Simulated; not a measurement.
# Cu2ZnSnSe4, r2SCAN: a self-consistent calculation at fixed positions

Program: an electronic-structure code (development build), plane waves with its own PAW datasets. The cell is a known structure type with other elements put in, then strained and with its atoms displaced. It was generated, and needn't be a real material.

## Input

Lengths are in Å, energies in eV and positions fractional. Keys for the starting density, mixing and convergence are left out.

```yaml
crystal:
  lattice:
    - [-0.087659, 5.601273, -0.186471]
    - [5.701583, -0.087659, -0.046128]
    - [2.85301, 2.942955, -5.526923]
  atoms:
    - { symbol: Cu, position: [0.979444, 0.002634, 0.96908] }
    - { symbol: Cu, position: [0.75897, 0.250397, 0.472482] }
    - { symbol: Zn, position: [0.277739, 0.793442, 0.475203] }
    - { symbol: Sn, position: [0.479023, 0.500067, 0.999241] }
    - { symbol: Se, position: [0.363452, 0.876584, 0.712216] }
    - { symbol: Se, position: [0.128108, 0.135626, 0.225082] }
    - { symbol: Se, position: [0.866495, 0.346251, 0.784206] }
    - { symbol: Se, position: [0.665923, 0.692859, 0.208535] }
kpoints:
  mp_grid: { grid: [4, 4, 4], shift: [0.5, 0.5, 0.5] }
magnetization:
  spin_polarized: false
scf:
  occupations: { method: fermi_dirac, width: 0.0325 }
  lower_state_search: "off"
hamiltonian:
  pseudopotentials: { kind: paw }
  xc: r2scan
basis:
  ecutwfc: 500
```

## Result

- Free energy: -44539.5127 eV per cell, -5567.4391 eV per atom (its zero depends on the PAW datasets)
- Energy extrapolated to zero smearing: -44539.5127 eV per cell
- Valence electrons: 128
- k-points at the start of the run: 32
- Spin: not polarised

Electrons near each atom are the smooth valence density's integral over a sphere (radii in Å: Cu 1.40, Zn 1.40, Sn 1.40, Se 1.40). The spheres may overlap, only waves up to 11 Å⁻¹ are summed, and the values aren't ionic charges.

| Atom | Electrons |
|---|---|
| Cu 1 | 19.48 |
| Cu 2 | 18.48 |
| Zn 3 | 11.64 |
| Sn 4 | 12.51 |
| Se 5 | 15.42 |
| Se 6 | 15.43 |
| Se 7 | 15.35 |
| Se 8 | 15.67 |

Long-wave Fourier components of the smooth valence density, as its integral over the cell times exp(-iG·r), in electrons:

| h k l | d, Å | Re | Im |
|---|---|---|---|
| 0 0 1 | 5.401 | 6.40 | -1.25 |
| 1 0 1 | 5.108 | 13.0 | 0.96 |
| 0 1 1 | 5.079 | 1.77 | 4.26 |
| 0 1 0 | 5.003 | 14.9 | -6.66 |
| 1 0 0 | 4.832 | 7.98 | 9.50 |
| 1 -1 0 | 4.056 | -0.03 | 6.93 |
| 1 1 1 | 3.928 | 0.39 | 15.4 |
| 1 -1 1 | 3.301 | 53.5 | -33.5 |
| 1 1 2 | 3.272 | 40.7 | 55.4 |
| 1 -1 -1 | 3.188 | 49.6 | 41.5 |
| 1 0 2 | 3.125 | -6.23 | 18.1 |
| 1 1 0 | 3.089 | 40.6 | -43.4 |
| 0 1 2 | 3.069 | 15.2 | -6.34 |
| 0 1 -1 | 3.019 | -0.84 | 3.26 |

This state isn't known to be the ground state.
